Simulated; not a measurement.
# K4Ge2As4, PBEsol with spin-orbit coupling: a self-consistent calculation at fixed positions

Program: an electronic-structure code (development build), plane waves with its own PAW datasets. The cell is strained, with displaced atoms. It was generated, and needn't be a real material.

## Input

Lengths are in Å, energies in eV and positions fractional. Keys for the starting density, mixing and convergence are left out.

```yaml
crystal:
  lattice:
    - [0.025306, 0.007543, 6.725598]
    - [6.826181, -3.607359, 3.384436]
    - [6.79322, 3.59288, -3.333067]
  atoms:
    - { symbol: K, position: [0.316245, 0.98661, 0.69608] }
    - { symbol: K, position: [0.653002, 0.03176, 0.292195] }
    - { symbol: K, position: [0.155562, 0.684349, 0.017994] }
    - { symbol: K, position: [0.786724, 0.289358, 0.988302] }
    - { symbol: Ge, position: [0.235069, 0.50869, 0.506284] }
    - { symbol: Ge, position: [0.738724, 0.516905, 0.506177] }
    - { symbol: As, position: [0.339408, 0.778623, 0.432801] }
    - { symbol: As, position: [0.650951, 0.232255, 0.565548] }
    - { symbol: As, position: [0.207865, 0.424165, 0.78414] }
    - { symbol: As, position: [0.812926, 0.528481, 0.214516] }
kpoints:
  mp_grid: { grid: [4, 3, 3], shift: [0.5, 0.0, 0.5] }
magnetization:
  noncollinear: true
  spin_orbit: true
scf:
  occupations: { method: methfessel_paxton, width: 0.0915 }
hamiltonian:
  pseudopotentials: { kind: paw_fr }
  xc: pbesol
basis:
  ecutwfc: 420
```

## Result

- Free energy: -33826.4739 eV per cell, -3382.6474 eV per atom (its zero depends on the PAW datasets)
- Energy extrapolated to zero smearing: -33826.4739 eV per cell
- Valence electrons: 124
- k-points at the start of the run: 18
- Spin: spinor wavefunctions, with every site's spin moment under 0.01 μB

Electrons near each atom are the smooth valence density's integral over a sphere (radii in Å: K 1.40, Ge 1.40, As 1.40). The spheres may overlap, only waves up to 11 Å⁻¹ are summed, and the values aren't ionic charges.

| Atom | Electrons |
|---|---|
| K 1 | 7.83 |
| K 2 | 7.81 |
| K 3 | 7.82 |
| K 4 | 7.85 |
| Ge 5 | 12.91 |
| Ge 6 | 12.86 |
| As 7 | 14.06 |
| As 8 | 13.99 |
| As 9 | 14.08 |
| As 10 | 13.85 |

Long-wave Fourier components of the smooth valence density, as its integral over the cell times exp(-iG·r), in electrons:

| h k l | d, Å | Re | Im |
|---|---|---|---|
| 0 1 1 | 6.809 | 25.6 | -2.77 |
| 0 1 0 | 6.376 | -36.7 | -3.22 |
| 0 0 1 | 6.365 | -33.7 | 0.43 |
| 1 1 0 | 6.048 | 7.87 | 1.17 |
| 1 0 -1 | 6.012 | -3.55 | 3.01 |
| 1 0 0 | 4.923 | -7.07 | -0.65 |
| 1 1 -1 | 4.912 | 5.04 | 4.01 |
| 1 1 1 | 3.997 | -21.1 | 1.42 |
| 1 2 0 | 3.997 | 25.8 | -0.02 |
| 1 -1 -1 | 3.982 | 18.4 | -6.38 |
| 1 0 -2 | 3.970 | -21.6 | 2.59 |
| 0 2 1 | 3.845 | -24.2 | -1.01 |
| 0 1 2 | 3.838 | -23.6 | 7.16 |
| 1 2 1 | 3.776 | 6.96 | 1.40 |

This state isn't known to be the ground state.
